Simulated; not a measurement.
# Cu3VSe4, BLYP: a self-consistent calculation at fixed positions

Program: an electronic-structure code (development build), plane waves with its own PAW datasets. The cell is a known structure type with other elements put in, at an estimated volume. It was generated, and needn't be a real material.

## Input

Lengths are in Å, energies in eV and positions fractional. Keys for the starting density, mixing and convergence are left out.

```yaml
crystal:
  lattice:
    - [5.733084, 0.0, 0.0]
    - [0.0, 5.733084, 0.0]
    - [0.0, 0.0, 5.733084]
  atoms:
    - { symbol: Cu, position: [0.5, 0.0, 0.0] }
    - { symbol: Cu, position: [0.0, 0.5, 0.0] }
    - { symbol: Cu, position: [0.0, 0.0, 0.5] }
    - { symbol: V, position: [0.0, 0.0, 0.0] }
    - { symbol: Se, position: [0.2426, 0.2426, 0.2426] }
    - { symbol: Se, position: [0.2426, 0.7574, 0.7574] }
    - { symbol: Se, position: [0.7574, 0.7574, 0.2426] }
    - { symbol: Se, position: [0.7574, 0.2426, 0.7574] }
kpoints:
  mp_grid: { grid: [3, 3, 3], shift: [0.0, 0.0, 0.0] }
magnetization:
  spin_polarized: false
scf:
  occupations: { method: fermi_dirac }
  lower_state_search: "off"
hamiltonian:
  pseudopotentials: { kind: paw }
  xc: blyp
basis:
  ecutwfc: 420
```

## Result

- Free energy: -44746.6045 eV per cell, -5593.3256 eV per atom (its zero depends on the PAW datasets)
- Energy extrapolated to zero smearing: -44746.6011 eV per cell
- Valence electrons: 134
- k-points at the start of the run: 4
- Spin: not polarised

Electrons near each atom are the smooth valence density's integral over a sphere (radii in Å: Cu 1.40, V 1.40, Se 1.40). The spheres may overlap, only waves up to 11 Å⁻¹ are summed, and the values aren't ionic charges.

| Atom | Electrons |
|---|---|
| Cu 1 | 18.56 |
| Cu 2 | 18.56 |
| Cu 3 | 18.56 |
| V 4 | 12.20 |
| Se 5 | 15.09 |
| Se 6 | 15.09 |
| Se 7 | 15.09 |
| Se 8 | 15.09 |

Long-wave Fourier components of the smooth valence density, as its integral over the cell times exp(-iG·r), in electrons:

| h k l | d, Å | Re | Im |
|---|---|---|---|
| 0 0 1 | 5.733 | 31.3 | 0.00 |
| 0 1 0 | 5.733 | 31.3 | 0.00 |
| 1 0 0 | 5.733 | 31.3 | 0.00 |
| 0 1 1 | 4.054 | -6.22 | 0.00 |
| 0 1 -1 | 4.054 | -6.22 | 0.00 |
| 1 0 1 | 4.054 | -6.22 | 0.00 |
| 1 0 -1 | 4.054 | -6.22 | 0.00 |
| 1 1 0 | 4.054 | -6.22 | 0.00 |
| 1 -1 0 | 4.054 | -6.22 | 0.00 |
| 1 1 1 | 3.310 | -36.6 | 46.0 |
| 1 1 -1 | 3.310 | -36.6 | -46.0 |
| 1 -1 1 | 3.310 | -36.6 | -46.0 |
| 1 -1 -1 | 3.310 | -36.6 | 46.0 |
| 0 0 2 | 2.866 | 8.74 | 0.00 |

This state isn't known to be the ground state.
